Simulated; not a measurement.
# Yb4Ga4Ge4, r2SCAN: a self-consistent calculation at fixed positions

Program: an electronic-structure code (development build), plane waves with its own PAW datasets. The cell is a known structure type with other elements put in, then strained and with its atoms displaced. It was generated, and needn't be a real material.

## Input

Lengths are in Å, energies in eV and positions fractional. Keys for the starting density, mixing and convergence are left out.

```yaml
crystal:
  lattice:
    - [1.785751, 3.433344, -0.02381]
    - [-2.037041, 3.578427, 0.02423]
    - [-0.203229, 0.001024, 16.733073]
  atoms:
    - { symbol: Yb, position: [0.027767, 0.915354, 0.00512] }
    - { symbol: Yb, position: [0.950323, 0.073087, 0.510379] }
    - { symbol: Yb, position: [0.949796, 0.002115, 0.233467] }
    - { symbol: Yb, position: [0.945045, 0.044758, 0.743578] }
    - { symbol: Ga, position: [0.60955, 0.744818, 0.128208] }
    - { symbol: Ga, position: [0.182458, 0.452882, 0.661319] }
    - { symbol: Ga, position: [0.759363, 0.598827, 0.365611] }
    - { symbol: Ga, position: [0.277077, 0.323086, 0.863988] }
    - { symbol: Ge, position: [0.202998, 0.429238, 0.120145] }
    - { symbol: Ge, position: [0.622947, 0.717964, 0.622574] }
    - { symbol: Ge, position: [0.389197, 0.315728, 0.386603] }
    - { symbol: Ge, position: [0.681967, 0.667146, 0.895653] }
kpoints:
  mp_grid: { grid: [6, 5, 1], shift: [0.5, 0.0, 0.5] }
magnetization:
  spin_polarized: false
scf:
  occupations: { method: fermi_dirac }
  lower_state_search: standard
hamiltonian:
  pseudopotentials: { kind: paw }
  xc: r2scan
basis:
  ecutwfc: 500
```

## Result

- Free energy: -87596.0019 eV per cell, -7299.6668 eV per atom (its zero depends on the PAW datasets)
- Energy extrapolated to zero smearing: -87595.8544 eV per cell
- Valence electrons: 204
- k-points at the start of the run: 15
- Spin: not polarised

Electrons near each atom are the smooth valence density's integral over a sphere (radii in Å: Yb 1.40, Ga 1.40, Ge 1.40). The spheres may overlap, only waves up to 11 Å⁻¹ are summed, and the values aren't ionic charges.

| Atom | Electrons |
|---|---|
| Yb 1 | 22.23 |
| Yb 2 | 22.10 |
| Yb 3 | 22.16 |
| Yb 4 | 22.26 |
| Ga 5 | 13.03 |
| Ga 6 | 13.01 |
| Ga 7 | 12.66 |
| Ga 8 | 12.69 |
| Ge 9 | 13.86 |
| Ge 10 | 13.78 |
| Ge 11 | 13.52 |
| Ge 12 | 13.60 |

Long-wave Fourier components of the smooth valence density, as the integral over the cell of the density times exp(-iG·r), in electrons:

| h k l | d, Å | Re | Im |
|---|---|---|---|
| 0 0 1 | 16.729 | 4.18 | 2.16 |
| 0 0 2 | 8.365 | -2.23 | -10.4 |
| 0 0 3 | 5.576 | 1.36 | -4.99 |
| 0 0 4 | 4.182 | -6.34 | 14.2 |
| 1 1 0 | 3.499 | 20.5 | 8.31 |
| 0 1 0 | 3.458 | 22.9 | 5.22 |
| 1 1 -1 | 3.425 | -11.2 | 8.48 |
| 1 1 1 | 3.424 | 0.41 | 4.53 |
| 0 1 1 | 3.401 | 5.18 | 19.0 |
| 0 1 -1 | 3.372 | -2.48 | 19.9 |
| 0 0 5 | 3.346 | -4.40 | 5.18 |
| 1 0 0 | 3.250 | 44.9 | 11.1 |
| 1 1 -2 | 3.229 | 2.90 | 0.48 |
| 1 1 2 | 3.226 | 1.16 | -12.2 |

This state isn't known to be the ground state.
